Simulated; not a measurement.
# Co5Er, PBE: a self-consistent calculation at fixed positions

Program: an electronic-structure code (development build), plane waves with its own PAW datasets. The cell is a known structure type with other elements put in, then strained and with its atoms displaced. It was generated, and needn't be a real material.

## Input

Lengths are in Å, energies in eV and positions fractional. Keys for the starting density, mixing and convergence are left out.

```yaml
crystal:
  lattice:
    - [4.915991, -6.6e-05, 0.007064]
    - [-2.458053, 4.279764, -0.009783]
    - [0.005798, -0.005924, 4.038169]
  atoms:
    - { symbol: Co, position: [0.495382, 0.995454, 0.509757] }
    - { symbol: Co, position: [0.502756, 0.495054, 0.493453] }
    - { symbol: Co, position: [0.001414, 0.497876, 0.506953] }
    - { symbol: Er, position: [0.995797, 0.004522, 0.00215] }
    - { symbol: Co, position: [0.326443, 0.670412, 0.989703] }
    - { symbol: Co, position: [0.663389, 0.323145, 1.0e-05] }
kpoints:
  mp_grid: { grid: [4, 4, 5], shift: [0.0, 0.0, 0.5] }
magnetization:
  spin_polarized: false
scf:
  occupations: { method: fermi_dirac }
  lower_state_search: "off"
hamiltonian:
  pseudopotentials: { kind: paw }
  xc: pbe
basis:
  ecutwfc: 420
```

## Result

- Free energy: -37716.2385 eV per cell, -6286.0397 eV per atom (its zero depends on the PAW datasets)
- Energy extrapolated to zero smearing: -37715.7518 eV per cell
- Valence electrons: 107
- k-points at the start of the run: 42
- Spin: not polarised

Electrons near each atom are the smooth valence density's integral over a sphere (radii in Å: Co 1.39, Er 1.40). The spheres may overlap, only waves up to 11 Å⁻¹ are summed, and the values aren't ionic charges.

| Atom | Electrons |
|---|---|
| Co 1 | 16.87 |
| Co 2 | 16.83 |
| Co 3 | 16.86 |
| Er 4 | 20.02 |
| Co 5 | 16.83 |
| Co 6 | 16.84 |

Long-wave Fourier components of the smooth valence density, as its integral over the cell times exp(-iG·r), in electrons:

| h k l | d, Å | Re | Im |
|---|---|---|---|
| 0 1 0 | 4.280 | -10.4 | -1.00 |
| 1 -1 0 | 4.263 | -12.9 | 0.39 |
| 1 0 0 | 4.263 | -11.2 | -0.29 |
| 0 0 1 | 4.038 | 2.86 | 1.61 |
| 0 1 -1 | 2.941 | 16.0 | -0.62 |
| 1 -1 1 | 2.938 | 12.4 | -1.53 |
| 1 0 1 | 2.933 | 15.3 | -0.01 |
| 0 1 1 | 2.933 | 14.5 | -0.32 |
| 1 0 -1 | 2.930 | 13.8 | 0.54 |
| 1 -1 -1 | 2.926 | 13.8 | 3.40 |
| 1 -2 0 | 2.468 | 23.5 | 1.67 |
| 1 1 0 | 2.468 | 23.7 | 0.61 |
| 2 -1 0 | 2.458 | 23.5 | 3.40 |
| 0 2 0 | 2.140 | 29.6 | 0.38 |

This state isn't known to be the ground state.
